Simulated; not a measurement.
# IrMn3N, revPBE: a self-consistent calculation at fixed positions

Program: an electronic-structure code (development build), plane waves with its own PAW datasets. The cell matches entry 1009040 of the Crystallography Open Database, at 1.043 times its volume per atom.

## Input

Lengths are in Å, energies in eV and positions fractional. Keys for the starting density, mixing and convergence are left out.

```yaml
crystal:
  lattice:
    - [3.96864329, 0.0, 0.0]
    - [0.0, 3.96864329, 0.0]
    - [0.0, 0.0, 3.96864329]
  atoms:
    - { symbol: Ir, position: [0.0, 0.0, 0.0] }
    - { symbol: Mn, position: [0.0, 0.5, 0.5] }
    - { symbol: Mn, position: [0.5, 0.0, 0.5] }
    - { symbol: Mn, position: [0.5, 0.5, 0.0] }
    - { symbol: "N", position: [0.5, 0.5, 0.5] }
kpoints:
  mp_grid: { grid: [5, 5, 5], shift: [0.0, 0.0, 0.0] }
magnetization:
  spin_polarized: false
scf:
  occupations: { method: gaussian, width: 0.1956 }
  lower_state_search: "off"
hamiltonian:
  pseudopotentials: { kind: paw }
  xc: revpbe
basis:
  ecutwfc: 420
```

## Result

- Free energy: -24036.0726 eV per cell, -4807.2145 eV per atom (its zero depends on the PAW datasets)
- Energy extrapolated to zero smearing: -24035.9925 eV per cell
- Valence electrons: 67
- k-points at the start of the run: 10
- Spin: not polarised

Electrons near each atom are the smooth valence density's integral over a sphere (radii in Å: Ir 1.40, Mn 1.40, N 1.02). The spheres may overlap, only waves up to 11 Å⁻¹ are summed, and the values aren't ionic charges.

| Atom | Electrons |
|---|---|
| Ir 1 | 15.78 |
| Mn 2 | 14.81 |
| Mn 3 | 14.81 |
| Mn 4 | 14.81 |
| N 5 | 5.06 |

Long-wave Fourier components of the smooth valence density, as its integral over the cell times exp(-iG·r), in electrons:

| h k l | d, Å | Re | Im |
|---|---|---|---|
| 0 0 1 | 3.969 | -3.48 | 0.00 |
| 0 1 0 | 3.969 | -3.48 | 0.00 |
| 1 0 0 | 3.969 | -3.48 | 0.00 |
| 0 1 1 | 2.806 | 2.40 | 0.00 |
| 0 1 -1 | 2.806 | 2.40 | 0.00 |
| 1 0 1 | 2.806 | 2.40 | 0.00 |
| 1 0 -1 | 2.806 | 2.40 | 0.00 |
| 1 1 0 | 2.806 | 2.40 | 0.00 |
| 1 -1 0 | 2.806 | 2.40 | 0.00 |
| 1 1 1 | 2.291 | 29.9 | 0.00 |
| 1 1 -1 | 2.291 | 29.9 | 0.00 |
| 1 -1 1 | 2.291 | 29.9 | 0.00 |
| 1 -1 -1 | 2.291 | 29.9 | 0.00 |
| 0 0 2 | 1.984 | 29.8 | 0.00 |

This state isn't known to be the ground state.
